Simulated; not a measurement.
# O6W2, r2SCAN: a self-consistent calculation at fixed positions

Program: an electronic-structure code (development build), plane waves with its own PAW datasets. The cell is strained, with displaced atoms. It was generated, and needn't be a real material. It carries a charge of +2 e.

## Input

Lengths are in Å, energies in eV and positions fractional. Keys for the starting density, mixing and convergence are left out.

```yaml
crystal:
  lattice:
    - [5.70280003, 0.01162611, 0.01726542]
    - [0.01162611, 5.43685777, -0.05914355]
    - [0.0116335, -0.03985113, 3.68164094]
  atoms:
    - { symbol: O, position: [0.2493159, 0.25108911, 0.47926767] }
    - { symbol: O, position: [0.75360263, 0.75210242, 0.51570091] }
    - { symbol: W, position: [0.2468285, 0.25145556, 0.92917472], spin: 1.0 }
    - { symbol: W, position: [0.74597678, 0.74824361, 0.0699914], spin: 1.0 }
    - { symbol: O, position: [0.99625997, 0.99999787, 0.99126879] }
    - { symbol: O, position: [0.50013606, 0.00339726, 0.00068132] }
    - { symbol: O, position: [0.49829593, 0.50003328, 0.99736368] }
    - { symbol: O, position: [0.00045569, 0.49963182, 0.00242985] }
kpoints:
  mp_grid: { grid: [3, 4, 5], shift: [0.5, 0.0, 0.5] }
magnetization:
  spin_polarized: true
scf:
  occupations: { method: fermi_dirac }
hamiltonian:
  pseudopotentials: { kind: paw }
  xc: r2scan
total_charge: 2
basis:
  ecutwfc: 500
```

## Result

- Free energy: -24216.9180 eV per cell, -3027.1148 eV per atom (its zero depends on the PAW datasets)
- Energy extrapolated to zero smearing: -24216.8676 eV per cell
- Valence electrons: 62
- k-points at the start of the run: 31
- Spin: collinear
- Total spin moment of the cell: about -2.0 μB

Electrons near each atom are the smooth valence density's integral over a sphere (radii in Å: O 0.95, W 1.40). The spheres may overlap, only waves up to 11 Å⁻¹ are summed, and the values aren't ionic charges. The spin moments are the program's own, from other spheres that don't overlap.

| Atom | Electrons | Spin moment, μB |
|---|---|---|
| O 1 | 5.92 | -0.08 |
| O 2 | 5.93 | -0.07 |
| W 3 | 13.32 | 0.07 |
| W 4 | 13.34 | 0.07 |
| O 5 | 5.53 | -0.59 |
| O 6 | 5.55 | -0.53 |
| O 7 | 5.56 | -0.49 |
| O 8 | 5.58 | -0.46 |

Long-wave Fourier components of the smooth valence density, as the integral over the cell of the density times exp(-iG·r), in electrons:

| h k l | d, Å | Re | Im |
|---|---|---|---|
| 1 0 0 | 5.703 | 0.09 | 0.05 |
| 0 1 0 | 5.436 | -0.21 | -0.13 |
| 1 1 0 | 3.943 | -27.8 | 0.06 |
| 1 -1 0 | 3.926 | 27.8 | 0.50 |
| 0 0 1 | 3.681 | 24.7 | 0.13 |
| 1 0 1 | 3.102 | 5.06 | 0.32 |
| 1 0 -1 | 3.084 | -5.37 | -0.22 |
| 0 1 -1 | 3.079 | -5.44 | -0.33 |
| 0 1 1 | 3.018 | 4.94 | 0.13 |
| 2 0 0 | 2.851 | -4.89 | -0.20 |
| 0 2 0 | 2.718 | -4.52 | -0.01 |
| 1 -1 1 | 2.713 | 3.07 | 0.59 |
| 1 1 -1 | 2.706 | -3.08 | -0.67 |
| 1 1 1 | 2.675 | -3.18 | 0.27 |

This state isn't known to be the ground state.
